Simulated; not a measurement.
# ZnHg2, r2SCAN with spin-orbit coupling: a self-consistent calculation at fixed positions

Program: an electronic-structure code (development build), plane waves with its own PAW datasets. The cell is a known structure type with other elements put in, at an estimated volume. It was generated, and needn't be a real material.

## Input

Lengths are in Å, energies in eV and positions fractional. Keys for the starting density, mixing and convergence are left out.

```yaml
crystal:
  lattice:
    - [4.530278, 0.0, 0.0]
    - [0.0, 4.530278, 0.0]
    - [0.0, 0.0, 2.984349]
  atoms:
    - { symbol: Zn, position: [0.0, 0.0, 0.0] }
    - { symbol: Hg, position: [0.0, 0.5, 0.5] }
    - { symbol: Hg, position: [0.5, 0.0, 0.5] }
kpoints:
  mp_grid: { grid: [4, 4, 6], shift: [0.0, 0.0, 0.0] }
magnetization:
  noncollinear: true
  spin_orbit: true
scf:
  occupations: { method: gaussian, width: 0.1433 }
hamiltonian:
  pseudopotentials: { kind: paw_fr }
  xc: r2scan
basis:
  ecutwfc: 500
```

## Result

- Free energy: -30928.9205 eV per cell, -10309.6402 eV per atom (its zero depends on the PAW datasets)
- Energy extrapolated to zero smearing: -30928.9110 eV per cell
- Valence electrons: 52
- k-points at the start of the run: 24
- Spin: spinor wavefunctions, with every site's spin moment under 0.01 μB

Electrons near each atom are the smooth valence density's integral over a sphere (radii in Å: Zn 1.40, Hg 1.40). The spheres may overlap, only waves up to 11 Å⁻¹ are summed, and the values aren't ionic charges.

| Atom | Electrons |
|---|---|
| Zn 1 | 11.44 |
| Hg 2 | 18.69 |
| Hg 3 | 18.69 |

Long-wave Fourier components of the smooth valence density, as its integral over the cell times exp(-iG·r), in electrons:

| h k l | d, Å | Re | Im |
|---|---|---|---|
| 0 1 0 | 4.530 | 10.0 | 0.00 |
| 1 0 0 | 4.530 | 10.0 | 0.00 |
| 1 1 0 | 3.203 | -17.6 | 0.00 |
| 1 -1 0 | 3.203 | -17.6 | 0.00 |
| 0 0 1 | 2.984 | -16.4 | 0.00 |
| 0 1 1 | 2.492 | 7.47 | 0.00 |
| 0 1 -1 | 2.492 | 7.47 | 0.00 |
| 1 0 1 | 2.492 | 7.47 | 0.00 |
| 1 0 -1 | 2.492 | 7.47 | 0.00 |
| 0 2 0 | 2.265 | 25.6 | 0.00 |
| 2 0 0 | 2.265 | 25.6 | 0.00 |
| 1 1 1 | 2.184 | 24.5 | 0.00 |
| 1 1 -1 | 2.184 | 24.5 | 0.00 |
| 1 -1 1 | 2.184 | 24.5 | 0.00 |

This state isn't known to be the ground state.
